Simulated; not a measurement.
# I4O4Cl4, PBE: a self-consistent calculation at fixed positions

Program: an electronic-structure code (development build), plane waves with its own PAW datasets. The cell is strained, with displaced atoms. It was generated, and needn't be a real material.

## Input

Lengths are in Å, energies in eV and positions fractional. Keys for the starting density, mixing and convergence are left out.

```yaml
crystal:
  lattice:
    - [4.120626, 3.596337, 0.097724]
    - [-4.087724, 3.558374, -0.011461]
    - [0.108514, 0.098922, 8.260435]
  atoms:
    - { symbol: I, position: [0.269681, 0.277186, 0.136991] }
    - { symbol: I, position: [0.722854, 0.717831, 0.105961] }
    - { symbol: I, position: [0.73192, 0.259257, 0.86687] }
    - { symbol: I, position: [0.241496, 0.730778, 0.868816] }
    - { symbol: O, position: [0.991217, 0.02959, 0.968118] }
    - { symbol: O, position: [0.520865, 0.50203, 0.964356] }
    - { symbol: O, position: [0.503936, 0.010244, 0.041637] }
    - { symbol: O, position: [0.009997, 0.491746, 0.046312] }
    - { symbol: Cl, position: [0.001535, 0.994974, 0.322975] }
    - { symbol: Cl, position: [0.476064, 0.483216, 0.354458] }
    - { symbol: Cl, position: [0.469093, 0.976223, 0.660232] }
    - { symbol: Cl, position: [0.025776, 0.502676, 0.644032] }
kpoints:
  mp_grid: { grid: [4, 4, 2], shift: [0.5, 0.5, 0.5] }
magnetization:
  spin_polarized: false
scf:
  occupations: { method: fermi_dirac }
  lower_state_search: "off"
hamiltonian:
  pseudopotentials: { kind: paw }
  xc: pbe
basis:
  ecutwfc: 420
```

## Result

- Free energy: -36618.8242 eV per cell, -3051.5687 eV per atom (its zero depends on the PAW datasets)
- Energy extrapolated to zero smearing: -36618.7076 eV per cell
- Valence electrons: 120
- k-points at the start of the run: 16
- Spin: not polarised

Electrons near each atom are the smooth valence density's integral over a sphere (radii in Å: I 1.40, O 0.95, Cl 1.28). The spheres may overlap, only waves up to 11 Å⁻¹ are summed, and the values aren't ionic charges.

| Atom | Electrons |
|---|---|
| I 1 | 15.22 |
| I 2 | 15.35 |
| I 3 | 15.22 |
| I 4 | 15.14 |
| O 5 | 5.57 |
| O 6 | 5.85 |
| O 7 | 5.63 |
| O 8 | 5.67 |
| Cl 9 | 6.24 |
| Cl 10 | 6.29 |
| Cl 11 | 6.27 |
| Cl 12 | 6.23 |

Long-wave Fourier components of the smooth valence density, as its integral over the cell times exp(-iG·r), in electrons:

| h k l | d, Å | Re | Im |
|---|---|---|---|
| 0 0 1 | 8.257 | 51.5 | 0.49 |
| 1 0 0 | 5.415 | -4.62 | -2.26 |
| 0 1 0 | 5.369 | -7.62 | -1.16 |
| 1 0 1 | 4.604 | -4.16 | 4.77 |
| 0 1 1 | 4.502 | -6.28 | 1.32 |
| 0 1 -1 | 4.500 | -1.01 | -1.17 |
| 1 0 -1 | 4.457 | -1.47 | 2.91 |
| 0 0 2 | 4.128 | 9.44 | -1.21 |
| 1 -1 0 | 4.103 | 0.06 | 0.42 |
| 1 -1 1 | 3.713 | 2.29 | -43.1 |
| 1 -1 -1 | 3.636 | 0.74 | 42.2 |
| 1 1 0 | 3.576 | 1.23 | 1.39 |
| 1 0 2 | 3.341 | -2.08 | 6.34 |
| 1 1 1 | 3.311 | 0.15 | 20.8 |

This state isn't known to be the ground state.
